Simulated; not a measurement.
# N3Lu3Si, PBE: a self-consistent calculation at fixed positions

Program: an electronic-structure code (development build), plane waves with its own PAW datasets. The cell is a known structure type with other elements put in, at an estimated volume. It was generated, and needn't be a real material.

## Input

Lengths are in Å, energies in eV and positions fractional. Keys for the starting density, mixing and convergence are left out.

```yaml
crystal:
  lattice:
    - [3.606175, 0.0, 0.0]
    - [0.0, 3.606175, 0.0]
    - [0.0, 0.0, 8.344982]
  atoms:
    - { symbol: "N", position: [0.0, 0.0, 0.3354] }
    - { symbol: "N", position: [0.0, 0.0, 0.6646] }
    - { symbol: Lu, position: [0.5, 0.5, 0.2778] }
    - { symbol: Lu, position: [0.5, 0.5, 0.7222] }
    - { symbol: "N", position: [0.5, 0.5, 0.0] }
    - { symbol: Lu, position: [0.0, 0.0, 0.0] }
    - { symbol: Si, position: [0.0, 0.0, 0.5] }
kpoints:
  mp_grid: { grid: [5, 5, 2], shift: [0.5, 0.5, 0.0] }
magnetization:
  spin_polarized: false
scf:
  occupations: { method: cold, width: 0.2114 }
  lower_state_search: "off"
hamiltonian:
  pseudopotentials: { kind: paw }
  xc: pbe
basis:
  ecutwfc: 420
```

## Result

- Free energy: -45986.3817 eV per cell, -6569.4831 eV per atom (its zero depends on the PAW datasets)
- Energy extrapolated to zero smearing: -45986.3907 eV per cell
- Valence electrons: 94
- k-points at the start of the run: 12
- Spin: not polarised

Electrons near each atom are the smooth valence density's integral over a sphere (radii in Å: N 1.02, Lu 1.40, Si 1.40). The spheres may overlap, only waves up to 11 Å⁻¹ are summed, and the values aren't ionic charges.

| Atom | Electrons |
|---|---|
| N 1 | 5.26 |
| N 2 | 5.26 |
| Lu 3 | 22.91 |
| Lu 4 | 22.91 |
| N 5 | 4.74 |
| Lu 6 | 22.85 |
| Si 7 | 7.20 |

Long-wave Fourier components of the smooth valence density, as its integral over the cell times exp(-iG·r), in electrons:

| h k l | d, Å | Re | Im |
|---|---|---|---|
| 0 0 1 | 8.345 | 11.8 | 0.00 |
| 0 0 2 | 4.173 | -15.3 | 0.00 |
| 0 1 0 | 3.606 | -13.4 | 0.00 |
| 1 0 0 | 3.606 | -13.4 | 0.00 |
| 0 1 1 | 3.310 | 15.5 | 0.00 |
| 0 1 -1 | 3.310 | 15.5 | 0.00 |
| 1 0 1 | 3.310 | 15.5 | 0.00 |
| 1 0 -1 | 3.310 | 15.5 | 0.00 |
| 0 0 3 | 2.782 | 41.7 | 0.00 |
| 0 1 2 | 2.728 | 41.2 | 0.00 |
| 0 1 -2 | 2.728 | 41.2 | 0.00 |
| 1 0 2 | 2.728 | 41.2 | 0.00 |
| 1 0 -2 | 2.728 | 41.2 | 0.00 |
| 1 1 0 | 2.550 | 56.1 | 0.00 |

This state isn't known to be the ground state.
